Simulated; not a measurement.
# TeLa, r2SCAN: a self-consistent calculation at fixed positions

Program: an electronic-structure code (development build), plane waves with its own PAW datasets. The cell matches entry 1537884 of the Crystallography Open Database, at 1.044 times its volume per atom.

## Input

Lengths are in Å, energies in eV and positions fractional. Keys for the starting density, mixing and convergence are left out.

```yaml
crystal:
  lattice:
    - [0.0, 3.25790316, 3.25790316]
    - [3.25790316, 0.0, 3.25790316]
    - [3.25790316, 3.25790316, 0.0]
  atoms:
    - { symbol: Te, position: [0.5, 0.5, 0.5] }
    - { symbol: La, position: [0.0, 0.0, 0.0] }
kpoints:
  mp_grid: { grid: [5, 5, 5], shift: [0.0, 0.0, 0.0] }
magnetization:
  spin_polarized: false
scf:
  occupations: { method: fermi_dirac }
  lower_state_search: "off"
hamiltonian:
  pseudopotentials: { kind: paw }
  xc: r2scan
basis:
  ecutwfc: 500
```

## Result

- Free energy: -13263.2053 eV per cell, -6631.6026 eV per atom (its zero depends on the PAW datasets)
- Energy extrapolated to zero smearing: -13263.1830 eV per cell
- Valence electrons: 27
- k-points at the start of the run: 10
- Spin: not polarised

Electrons near each atom are the smooth valence density's integral over a sphere (radii in Å: Te 1.40, La 1.40). The spheres may overlap, only waves up to 11 Å⁻¹ are summed, and the values aren't ionic charges.

| Atom | Electrons |
|---|---|
| Te 1 | 14.28 |
| La 2 | 8.16 |

Long-wave Fourier components of the smooth valence density, as its integral over the cell times exp(-iG·r), in electrons:

| h k l | d, Å | Re | Im |
|---|---|---|---|
| 0 0 1 | 3.762 | -5.74 | 0.00 |
| 0 1 0 | 3.762 | -5.74 | 0.00 |
| 1 0 0 | 3.762 | -5.74 | 0.00 |
| 1 1 1 | 3.762 | -5.74 | 0.00 |
| 0 1 1 | 3.258 | 14.6 | 0.00 |
| 1 0 1 | 3.258 | 14.6 | 0.00 |
| 1 1 0 | 3.258 | 14.6 | 0.00 |
| 0 1 -1 | 2.304 | 9.39 | 0.00 |
| 1 0 -1 | 2.304 | 9.39 | 0.00 |
| 1 1 2 | 2.304 | 9.39 | 0.00 |
| 1 2 1 | 2.304 | 9.39 | 0.00 |
| 1 -1 0 | 2.304 | 9.39 | 0.00 |
| 2 1 1 | 2.304 | 9.39 | 0.00 |
| 0 1 2 | 1.965 | -4.42 | 0.00 |

This state isn't known to be the ground state.
